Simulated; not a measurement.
# CsCd4As3, a composed functional: a self-consistent calculation at fixed positions

Program: an electronic-structure code (development build), plane waves with its own PAW datasets. The cell matches entry 4326065 of the Crystallography Open Database, at 0.979 times its volume per atom.

## Input

Lengths are in Å, energies in eV and positions fractional. Keys for the starting density, mixing and convergence are left out.

```yaml
crystal:
  lattice:
    - [4.467066, 0.0, 0.0]
    - [0.0, 4.467066, 0.0]
    - [0.0, 0.0, 10.710434]
  atoms:
    - { symbol: Cs, position: [0.0, 0.0, 0.5] }
    - { symbol: Cd, position: [0.0, 0.5, 0.16323] }
    - { symbol: Cd, position: [0.5, 0.0, 0.16323] }
    - { symbol: Cd, position: [0.0, 0.5, 0.83677] }
    - { symbol: Cd, position: [0.5, 0.0, 0.83677] }
    - { symbol: As, position: [0.5, 0.5, 0.3015] }
    - { symbol: As, position: [0.5, 0.5, 0.6985] }
    - { symbol: As, position: [0.0, 0.0, 0.0] }
kpoints:
  mp_grid: { grid: [4, 4, 2], shift: [0.5, 0.5, 0.0] }
magnetization:
  spin_polarized: false
scf:
  occupations: { method: gaussian, width: 0.0114 }
  lower_state_search: "off"
hamiltonian:
  pseudopotentials: { kind: paw }
  xc: { exchange: r2scan, correlation: pbesol }
basis:
  ecutwfc: 500
```

## Result

- Free energy: -53417.7043 eV per cell, -6677.2130 eV per atom (its zero depends on the PAW datasets)
- Energy extrapolated to zero smearing: -53417.7043 eV per cell
- Valence electrons: 134
- k-points at the start of the run: 6
- Spin: not polarised

Electrons near each atom are the smooth valence density's integral over a sphere (radii in Å: Cs 1.40, Cd 1.40, As 1.40). The spheres may overlap, only waves up to 11 Å⁻¹ are summed, and the values aren't ionic charges.

| Atom | Electrons |
|---|---|
| Cs 1 | 6.69 |
| Cd 2 | 18.74 |
| Cd 3 | 18.74 |
| Cd 4 | 18.74 |
| Cd 5 | 18.74 |
| As 6 | 14.13 |
| As 7 | 14.13 |
| As 8 | 14.18 |

Long-wave Fourier components of the smooth valence density, as its integral over the cell times exp(-iG·r), in electrons:

| h k l | d, Å | Re | Im |
|---|---|---|---|
| 0 0 1 | 10.710 | 37.1 | 0.00 |
| 0 0 2 | 5.355 | -33.8 | 0.00 |
| 0 1 0 | 4.467 | -7.32 | 0.00 |
| 1 0 0 | 4.467 | -7.32 | 0.00 |
| 0 1 1 | 4.123 | 14.9 | 0.00 |
| 0 1 -1 | 4.123 | 14.9 | 0.00 |
| 1 0 1 | 4.123 | 14.9 | 0.00 |
| 1 0 -1 | 4.123 | 14.9 | 0.00 |
| 0 0 3 | 3.570 | -33.7 | 0.00 |
| 0 1 2 | 3.430 | 32.3 | 0.00 |
| 0 1 -2 | 3.430 | 32.3 | 0.00 |
| 1 0 2 | 3.430 | 32.3 | 0.00 |
| 1 0 -2 | 3.430 | 32.3 | 0.00 |
| 1 1 0 | 3.159 | -21.0 | 0.00 |

This state isn't known to be the ground state.
